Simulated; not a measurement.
# C4H8Cl4F4Si4Ca8Ni8, LDA +U: a self-consistent calculation at fixed positions

Program: an electronic-structure code (development build), plane waves with its own PAW datasets. The cell is a stack of two films. It was generated, and needn't be a real material.

## Input

Lengths are in Å, energies in eV and positions fractional. Keys for the starting density, mixing and convergence are left out.

```yaml
crystal:
  lattice:
    - [5.24496, 0.02271, -0.035269]
    - [1.561343, -7.31575, 0.023974]
    - [-0.11465, -0.080751, 16.894602]
  atoms:
    - { symbol: C, position: [0.068908, 0.066465, 0.110763] }
    - { symbol: C, position: [0.169464, 0.767447, 0.305931] }
    - { symbol: C, position: [0.344217, 0.486536, 0.085574] }
    - { symbol: C, position: [0.47048, 0.189736, 0.286003] }
    - { symbol: H, position: [0.968412, 0.168896, 0.064774] }
    - { symbol: H, position: [0.082526, 0.881723, 0.268112] }
    - { symbol: H, position: [0.366971, 0.52481, 0.02248] }
    - { symbol: H, position: [0.481716, 0.243845, 0.223883] }
    - { symbol: H, position: [0.266178, 0.007832, 0.099768] }
    - { symbol: H, position: [0.392836, 0.713125, 0.300058] }
    - { symbol: H, position: [0.122286, 0.514679, 0.104867] }
    - { symbol: H, position: [0.25125, 0.233994, 0.307574] }
    - { symbol: Cl, position: [0.864285, 0.915617, 0.09882] }
    - { symbol: Cl, position: [0.983856, 0.617691, 0.305205] }
    - { symbol: Cl, position: [0.55044, 0.573813, 0.143474] }
    - { symbol: Cl, position: [0.675907, 0.271986, 0.347822] }
    - { symbol: F, position: [0.0087, 0.149679, 0.178558] }
    - { symbol: F, position: [0.133393, 0.852796, 0.382955] }
    - { symbol: F, position: [0.434835, 0.303935, 0.085009] }
    - { symbol: F, position: [0.538075, 0.01646, 0.286041] }
    - { symbol: Si, position: [0.431429, 0.359631, 0.433193] }
    - { symbol: Si, position: [0.880876, 0.408957, 0.717366] }
    - { symbol: Si, position: [0.343115, 0.863821, 0.471202] }
    - { symbol: Si, position: [0.807224, 0.929736, 0.753326] }
    - { symbol: Ca, position: [0.837778, 0.77878, 0.586575] }
    - { symbol: Ca, position: [0.286346, 0.847477, 0.871093] }
    - { symbol: Ca, position: [0.261045, 0.028895, 0.671642] }
    - { symbol: Ca, position: [0.71015, 0.082051, 0.957826] }
    - { symbol: Ca, position: [0.403423, 0.499778, 0.596808] }
    - { symbol: Ca, position: [0.870606, 0.567306, 0.883529] }
    - { symbol: Ca, position: [0.976842, 0.274142, 0.518262] }
    - { symbol: Ca, position: [0.44402, 0.327443, 0.801255] }
    - { symbol: Ni, position: [0.666827, 0.59773, 0.448055] }
    - { symbol: Ni, position: [0.108335, 0.658811, 0.72919] }
    - { symbol: Ni, position: [0.716231, 0.15869, 0.65854] }
    - { symbol: Ni, position: [0.184052, 0.235103, 0.944531] }
    - { symbol: Ni, position: [0.117858, 0.621108, 0.456301] }
    - { symbol: Ni, position: [0.582036, 0.689129, 0.739237] }
    - { symbol: Ni, position: [0.506482, 0.111457, 0.531785] }
    - { symbol: Ni, position: [0.963903, 0.176278, 0.815869] }
kpoints:
  mp_grid: { grid: [4, 3, 1], shift: [0.0, 0.5, 0.5] }
magnetization:
  spin_polarized: false
scf:
  occupations: { method: methfessel_paxton, width: 0.0281 }
  lower_state_search: "off"
hamiltonian:
  pseudopotentials: { kind: paw }
  xc: lda
  hubbard:
    projectors: all-electron-ortho-atomic
    sites: [{ species: Ni, l: d, u: 6.85, j: 0.43 }]
basis:
  ecutwfc: 420
```

## Result

- Free energy: -71227.0740 eV per cell, -1780.6769 eV per atom (its zero depends on the PAW datasets)
- Energy extrapolated to zero smearing: -71227.0740 eV per cell
- Valence electrons: 320
- k-points at the start of the run: 7
- Spin: not polarised

Electrons near each atom are the smooth valence density's integral over a sphere (radii in Å: C 1.06, H 0.66, Cl 1.28, F 0.96, Si 1.40, Ca 1.40, Ni 1.38). The spheres may overlap, only waves up to 11 Å⁻¹ are summed, and the values aren't ionic charges.

| Atom | Electrons |
|---|---|
| C 1 | 5.02 |
| C 2 | 4.69 |
| C 3 | 4.85 |
| C 4 | 5.18 |
| H 5 | 0.83 |
| H 6 | 0.88 |
| H 7 | 0.84 |
| H 8 | 0.82 |
| H 9 | 0.89 |
| H 10 | 0.76 |
| H 11 | 0.75 |
| H 12 | 0.75 |
| Cl 13 | 6.44 |
| Cl 14 | 6.53 |
| Cl 15 | 6.45 |
| Cl 16 | 6.69 |
| F 17 | 6.87 |
| F 18 | 6.85 |
| F 19 | 6.85 |
| F 20 | 6.93 |
| Si 21 | 3.86 |
| Si 22 | 3.37 |
| Si 23 | 3.49 |
| Si 24 | 3.41 |
| Ca 25 | 8.53 |
| Ca 26 | 8.48 |
| Ca 27 | 8.57 |
| Ca 28 | 8.50 |
| Ca 29 | 8.55 |
| Ca 30 | 8.47 |
| Ca 31 | 8.53 |
| Ca 32 | 8.57 |
| Ni 33 | 17.76 |
| Ni 34 | 17.81 |
| Ni 35 | 17.88 |
| Ni 36 | 17.53 |
| Ni 37 | 17.91 |
| Ni 38 | 17.82 |
| Ni 39 | 17.77 |
| Ni 40 | 17.83 |

Eigenvalues of the Hubbard occupation matrices (for one spin):

- Ni 33 3d: 0.88 0.90 0.93 0.94 0.96
- Ni 34 3d: 0.89 0.92 0.93 0.94 0.95
- Ni 35 3d: 0.90 0.92 0.93 0.94 0.95
- Ni 36 3d: 0.92 0.93 0.94 0.94 0.96
- Ni 37 3d: 0.89 0.91 0.92 0.94 0.95
- Ni 38 3d: 0.88 0.92 0.93 0.94 0.95
- Ni 39 3d: 0.88 0.92 0.93 0.94 0.95
- Ni 40 3d: 0.91 0.91 0.93 0.94 0.95

Long-wave Fourier components of the smooth valence density, as its integral over the cell times exp(-iG·r), in electrons:

| h k l | d, Å | Re | Im |
|---|---|---|---|
| 0 0 1 | 16.893 | -40.3 | 57.0 |
| 0 0 2 | 8.446 | -1.36 | 10.4 |
| 0 1 0 | 7.322 | -1.30 | -14.8 |
| 0 1 1 | 6.742 | 22.4 | -29.0 |
| 0 1 -1 | 6.695 | 12.0 | -34.4 |
| 0 0 3 | 5.631 | -16.6 | -28.9 |
| 0 1 2 | 5.559 | -17.7 | -33.9 |
| 0 1 -2 | 5.507 | 2.56 | -2.22 |
| 1 0 0 | 5.134 | 2.70 | -0.33 |
| 1 0 -1 | 4.933 | 26.6 | -22.6 |
| 1 0 1 | 4.891 | 10.6 | -10.1 |
| 1 1 0 | 4.677 | 7.02 | 17.1 |
| 1 1 -1 | 4.517 | -8.75 | -23.9 |
| 1 1 1 | 4.499 | 11.2 | -19.2 |

This state isn't known to be the ground state.
